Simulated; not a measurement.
# Ni5Li, a composed functional: a self-consistent calculation at fixed positions

Program: an electronic-structure code (development build), plane waves with its own PAW datasets. The cell is a known structure type with other elements put in, at an estimated volume. It was generated, and needn't be a real material.

## Input

Lengths are in Å, energies in eV and positions fractional. Keys for the starting density, mixing and convergence are left out.

```yaml
crystal:
  lattice:
    - [2.31962, 4.017698, 0.0]
    - [-2.31962, 4.017698, 0.0]
    - [0.0, 0.0, 3.713526]
  atoms:
    - { symbol: Ni, position: [0.5, 0.5, 0.5] }
    - { symbol: Ni, position: [0.5, 0.0, 0.5] }
    - { symbol: Ni, position: [0.0, 0.5, 0.5] }
    - { symbol: Ni, position: [0.3333, 0.3334, 0.0] }
    - { symbol: Ni, position: [0.6666, 0.6667, 0.0] }
    - { symbol: Li, position: [0.0, 0.0, 0.0] }
kpoints:
  mp_grid: { grid: [3, 3, 3], shift: [0, 0, 0] }
magnetization:
  spin_polarized: false
scf:
  occupations: { method: fermi_dirac }
hamiltonian:
  pseudopotentials: { kind: paw }
  xc:
    exchange: pbe
    correlation: pbe
    exx: { coeff: 0.369, omega: 0.222 }
basis:
  ecutwfc: 420
```

## Result

The hybrid ran on the mesh above. Its free energy and density were then corrected to a 5×5×5 mesh, by adding the change that a PBE run showed between the two meshes.

- Free energy: -29385.8056 eV per cell, -4897.6343 eV per atom (its zero depends on the PAW datasets)
- Valence electrons: 93
- k-points at the start of the run: 8
- Spin: not polarised

Electrons near each atom are the smooth valence density's integral over a sphere (radii in Å: Ni 1.38, Li 1.40). The spheres may overlap, only waves up to 11 Å⁻¹ are summed, and the values aren't ionic charges.

| Atom | Electrons |
|---|---|
| Ni 1 | 18.18 |
| Ni 2 | 18.15 |
| Ni 3 | 18.15 |
| Ni 4 | 18.04 |
| Ni 5 | 18.04 |
| Li 6 | 2.68 |

Long-wave Fourier components of the smooth valence density, as its integral over the cell times exp(-iG·r), in electrons:

| h k l | d, Å | Re | Im |
|---|---|---|---|
| 0 1 0 | 4.018 | -28.4 | 0.00 |
| 1 0 0 | 4.018 | -28.4 | 0.00 |
| 1 1 0 | 4.018 | -28.4 | 0.00 |
| 0 0 1 | 3.713 | -12.8 | 0.00 |
| 0 1 1 | 2.727 | 1.75 | 0.00 |
| 0 1 -1 | 2.727 | 1.75 | 0.00 |
| 1 0 1 | 2.727 | 1.75 | 0.00 |
| 1 0 -1 | 2.727 | 1.75 | 0.00 |
| 1 1 1 | 2.727 | 1.65 | 0.00 |
| 1 1 -1 | 2.727 | 1.65 | 0.00 |
| 1 -1 0 | 2.320 | 13.3 | 0.01 |
| 1 2 0 | 2.320 | 13.4 | -0.01 |
| 2 1 0 | 2.320 | 13.4 | 0.01 |
| 0 2 0 | 2.009 | 22.6 | 0.01 |

This state isn't known to be the ground state.
